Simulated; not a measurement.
# TaNi3, PBE: a self-consistent calculation at fixed positions

Program: an electronic-structure code (development build), plane waves with its own PAW datasets. The cell is a known structure type with other elements put in, at an estimated volume. It was generated, and needn't be a real material.

## Input

Lengths are in Å, energies in eV and positions fractional. Keys for the starting density, mixing and convergence are left out.

```yaml
crystal:
  lattice:
    - [0.0, 3.597463, 0.0]
    - [3.597463, 0.0, 0.0]
    - [1.798732, 1.798732, -3.999148]
  atoms:
    - { symbol: Ta, position: [0.5, 0.5, 0.0] }
    - { symbol: Ni, position: [0.0, 0.0, 0.0], spin: 1.5, spin_axis: [0.24737, -0.96892, 0.00338] }
    - { symbol: Ni, position: [0.75, 0.25, 0.5], spin: 1.5, spin_axis: [0.71219, 0.69812, 0.07349] }
    - { symbol: Ni, position: [0.25, 0.75, 0.5], spin: 1.5, spin_axis: [-0.95956, 0.27079, -0.07687] }
kpoints:
  mp_grid: { grid: [6, 6, 5], shift: [0.5, 0.5, 0.5] }
magnetization:
  noncollinear: true
  spin_orbit: false
scf:
  occupations: { method: gaussian, width: 0.053 }
hamiltonian:
  pseudopotentials: { kind: paw }
  xc: pbe
basis:
  ecutwfc: 420
```

## Result

The moments were held by a constraint that the input above leaves out: spin_locking {"lock_directions": true}.

- Free energy: -27452.7223 eV per cell, -6863.1806 eV per atom (its zero depends on the PAW datasets)
- Energy extrapolated to zero smearing: -27452.7203 eV per cell
- Valence electrons: 67
- k-points at the start of the run: 54
- Spin: spinor wavefunctions, with every site's spin moment under 0.01 μB

Electrons near each atom are the smooth valence density's integral over a sphere (radii in Å: Ta 1.40, Ni 1.38). The spheres may overlap, only waves up to 11 Å⁻¹ are summed, and the values aren't ionic charges.

| Atom | Electrons |
|---|---|
| Ta 1 | 11.26 |
| Ni 2 | 17.96 |
| Ni 3 | 17.87 |
| Ni 4 | 17.87 |

Long-wave Fourier components of the smooth valence density, as its integral over the cell times exp(-iG·r), in electrons:

| h k l | d, Å | Re | Im |
|---|---|---|---|
| 0 0 1 | 3.999 | -6.68 | 0.00 |
| 0 1 1 | 3.281 | 7.00 | 0.00 |
| 1 0 1 | 3.281 | 7.00 | 0.00 |
| 0 1 0 | 3.281 | 7.00 | 0.00 |
| 1 0 0 | 3.281 | 7.00 | 0.00 |
| 1 1 1 | 2.544 | -7.22 | 0.00 |
| 1 -1 0 | 2.544 | -7.22 | 0.00 |
| 1 1 2 | 2.146 | 37.0 | 0.00 |
| 1 1 0 | 2.146 | 37.0 | 0.00 |
| 1 -1 1 | 2.146 | 37.0 | 0.00 |
| 1 -1 -1 | 2.146 | 37.0 | 0.00 |
| 0 1 2 | 2.142 | 7.12 | 0.00 |
| 0 1 -1 | 2.142 | 7.12 | 0.00 |
| 1 0 2 | 2.142 | 7.12 | 0.00 |
